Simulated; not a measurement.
# CuS3, r2SCAN: a self-consistent calculation at fixed positions

Program: an electronic-structure code (development build), plane waves with its own PAW datasets. The system is an isolated atom, molecule or cluster in a periodic box.

## Input

Lengths are in Å, energies in eV and positions fractional. Keys for the starting density, mixing and convergence are left out.

```yaml
crystal:
  lattice:
    - [10.098213, 0.0, 0.0]
    - [0.0, 12.469067, 0.0]
    - [0.0, 0.0, 12.646923]
  atoms:
    - { symbol: Cu, position: [0.462338763, 0.510681417, 0.482557902], spin: 1 }
    - { symbol: S, position: [0.509304874, 0.569402122, 0.630835472] }
    - { symbol: S, position: [0.537661237, 0.374430209, 0.462300136] }
    - { symbol: S, position: [0.526341709, 0.625569791, 0.369164528] }
kpoints:
  mp_grid: { grid: [1, 1, 1], shift: [0.0, 0.0, 0.0] }
magnetization:
  spin_polarized: true
scf:
  occupations: { method: gaussian, width: 0.0951 }
hamiltonian:
  pseudopotentials: { kind: paw }
  xc: r2scan
basis:
  ecutwfc: 500
```

## Result

- Free energy: -9343.1390 eV per cell, -2335.7847 eV per atom (its zero depends on the PAW datasets)
- Energy extrapolated to zero smearing: -9343.1390 eV per cell
- Valence electrons: 37
- k-points at the start of the run: 1
- Spin: collinear
- Total spin moment of the cell: about 5.0 μB

Electrons near each atom are the smooth valence density's integral over a sphere (radii in Å: Cu 1.40, S 1.32). The spheres may overlap, only waves up to 11 Å⁻¹ are summed, and the values aren't ionic charges. The spin moments are the program's own, from other spheres that don't overlap.

| Atom | Electrons | Spin moment, μB |
|---|---|---|
| Cu 1 | 19.46 | 0.66 |
| S 2 | 5.06 | 0.75 |
| S 3 | 5.39 | 0.56 |
| S 4 | 5.00 | 0.80 |

Long-wave Fourier components of the smooth valence density, as its integral over the cell times exp(-iG·r), in electrons:

| h k l | d, Å | Re | Im |
|---|---|---|---|
| 0 0 1 | 12.647 | -31.8 | -3.37 |
| 0 1 0 | 12.469 | -31.8 | 3.65 |
| 1 0 0 | 10.098 | -34.4 | -1.72 |
| 0 1 1 | 8.879 | 28.1 | 0.45 |
| 0 1 -1 | 8.879 | 27.4 | -3.71 |
| 1 0 1 | 7.891 | 29.9 | 5.25 |
| 1 0 -1 | 7.891 | 29.4 | -0.92 |
| 1 1 0 | 7.848 | 30.0 | -1.02 |
| 1 -1 0 | 7.848 | 29.2 | 5.87 |
| 1 1 1 | 6.668 | -26.9 | -2.91 |
| 1 1 -1 | 6.668 | -26.3 | 0.70 |
| 1 -1 1 | 6.668 | -25.0 | -6.34 |
| 1 -1 -1 | 6.668 | -25.7 | -2.28 |
| 0 0 2 | 6.324 | 20.9 | 6.09 |

This state isn't known to be the ground state.
